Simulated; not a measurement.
# LaCo2B2, r2SCAN: a self-consistent calculation at fixed positions

Program: an electronic-structure code (development build), plane waves with its own PAW datasets. The cell matches entry 1510997 of the Crystallography Open Database, at 1.040 times its volume per atom.

## Input

Lengths are in Å, energies in eV and positions fractional. Keys for the starting density, mixing and convergence are left out.

```yaml
crystal:
  lattice:
    - [0.0, 3.666224, 0.0]
    - [3.666224, 0.0, 0.0]
    - [1.833112, 1.833112, -5.178772]
  atoms:
    - { symbol: La, position: [0.0, 0.0, 0.0] }
    - { symbol: Co, position: [0.75, 0.25, 0.5] }
    - { symbol: Co, position: [0.25, 0.75, 0.5] }
    - { symbol: B, position: [0.375, 0.375, 0.25] }
    - { symbol: B, position: [0.625, 0.625, 0.75] }
kpoints:
  mp_grid: { grid: [5, 5, 4], shift: [0.5, 0.5, 0.0] }
magnetization:
  spin_polarized: false
scf:
  occupations: { method: fermi_dirac }
  lower_state_search: "off"
hamiltonian:
  pseudopotentials: { kind: paw }
  xc: r2scan
basis:
  ecutwfc: 500
```

## Result

- Free energy: -16841.0937 eV per cell, -3368.2187 eV per atom (its zero depends on the PAW datasets)
- Energy extrapolated to zero smearing: -16841.0360 eV per cell
- Valence electrons: 51
- k-points at the start of the run: 33
- Spin: not polarised

Electrons near each atom are the smooth valence density's integral over a sphere (radii in Å: La 1.40, Co 1.39, B 1.15). The spheres may overlap, only waves up to 11 Å⁻¹ are summed, and the values aren't ionic charges.

| Atom | Electrons |
|---|---|
| La 1 | 8.32 |
| Co 2 | 16.87 |
| Co 3 | 16.87 |
| B 4 | 2.60 |
| B 5 | 2.60 |

Long-wave Fourier components of the smooth valence density, as its integral over the cell times exp(-iG·r), in electrons:

| h k l | d, Å | Re | Im |
|---|---|---|---|
| 0 0 1 | 5.179 | -23.0 | 0.00 |
| 0 1 0 | 3.456 | 2.63 | 0.00 |
| 0 1 1 | 3.456 | 2.63 | 0.00 |
| 1 0 0 | 3.456 | 2.63 | 0.00 |
| 1 0 1 | 3.456 | 2.63 | 0.00 |
| 1 1 1 | 2.592 | -18.1 | 0.00 |
| 1 -1 0 | 2.592 | -18.1 | 0.00 |
| 0 0 2 | 2.589 | 23.9 | 0.00 |
| 0 1 2 | 2.514 | 4.12 | 0.00 |
| 0 1 -1 | 2.514 | 4.12 | 0.00 |
| 1 0 2 | 2.514 | 4.12 | 0.00 |
| 1 0 -1 | 2.514 | 4.12 | 0.00 |
| 1 1 0 | 2.318 | 23.8 | 0.00 |
| 1 1 2 | 2.318 | 23.8 | 0.00 |

This state isn't known to be the ground state.
